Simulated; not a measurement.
# Mg4O4, PBE: a self-consistent calculation at fixed positions

Program: an electronic-structure code (development build), plane waves with its own PAW datasets. The cell is strained, with displaced atoms. It was generated, and needn't be a real material.

## Input

Lengths are in Å, energies in eV and positions fractional. Keys for the starting density, mixing and convergence are left out.

```yaml
crystal:
  lattice:
    - [-2.154134, 2.15074, 4.24621]
    - [2.135698, -2.03712, 4.180182]
    - [2.140248, 2.089262, 0.023796]
  atoms:
    - { symbol: Mg, position: [0.970056, 0.006288, 0.039777] }
    - { symbol: Mg, position: [0.965251, 0.48485, 0.493319] }
    - { symbol: Mg, position: [0.471575, 0.032618, 0.498183] }
    - { symbol: Mg, position: [0.485107, 0.499103, 0.038226] }
    - { symbol: O, position: [0.27227, 0.245357, 0.996265] }
    - { symbol: O, position: [0.225613, 0.778518, 0.518096] }
    - { symbol: O, position: [0.763281, 0.234273, 0.571882] }
    - { symbol: O, position: [0.747268, 0.747527, 0.990017] }
kpoints:
  mp_grid: { grid: [4, 4, 6], shift: [0.5, 0.0, 0.5] }
magnetization:
  spin_polarized: false
scf:
  occupations: { method: fermi_dirac }
  lower_state_search: "off"
hamiltonian:
  pseudopotentials: { kind: paw }
  xc: pbe
total_charge: -1
basis:
  ecutwfc: 420
```

## Result

- Free energy: -9961.0966 eV per cell, -1245.1371 eV per atom (its zero depends on the PAW datasets)
- Energy extrapolated to zero smearing: -9961.0766 eV per cell
- Valence electrons: 65
- k-points at the start of the run: 48
- Spin: not polarised

Electrons near each atom are the smooth valence density's integral over a sphere (radii in Å: Mg 1.40, O 0.95). The spheres may overlap, only waves up to 11 Å⁻¹ are summed, and the values aren't ionic charges.

| Atom | Electrons |
|---|---|
| Mg 1 | 10.18 |
| Mg 2 | 9.89 |
| Mg 3 | 10.08 |
| Mg 4 | 9.77 |
| O 5 | 5.86 |
| O 6 | 5.79 |
| O 7 | 5.89 |
| O 8 | 5.81 |

Long-wave Fourier components of the smooth valence density, as its integral over the cell times exp(-iG·r), in electrons:

| h k l | d, Å | Re | Im |
|---|---|---|---|
| 1 0 0 | 4.935 | 0.26 | 1.21 |
| 0 1 0 | 4.832 | 1.45 | -2.94 |
| 1 1 0 | 4.212 | 0.32 | 0.07 |
| 1 -1 0 | 2.996 | 0.63 | -2.76 |
| 0 0 1 | 2.990 | 0.06 | -0.94 |
| 0 1 1 | 2.576 | 0.10 | 1.74 |
| 1 0 -1 | 2.569 | -0.31 | 0.76 |
| 2 1 0 | 2.565 | 2.65 | -1.53 |
| 1 0 1 | 2.545 | -2.85 | 0.69 |
| 1 2 0 | 2.521 | 1.44 | 4.08 |
| 0 1 -1 | 2.510 | -1.95 | 0.94 |
| 2 0 0 | 2.468 | 9.05 | 9.10 |
| 1 1 1 | 2.457 | 10.2 | 2.79 |
| 1 1 -1 | 2.419 | 9.63 | 4.69 |

This state isn't known to be the ground state.
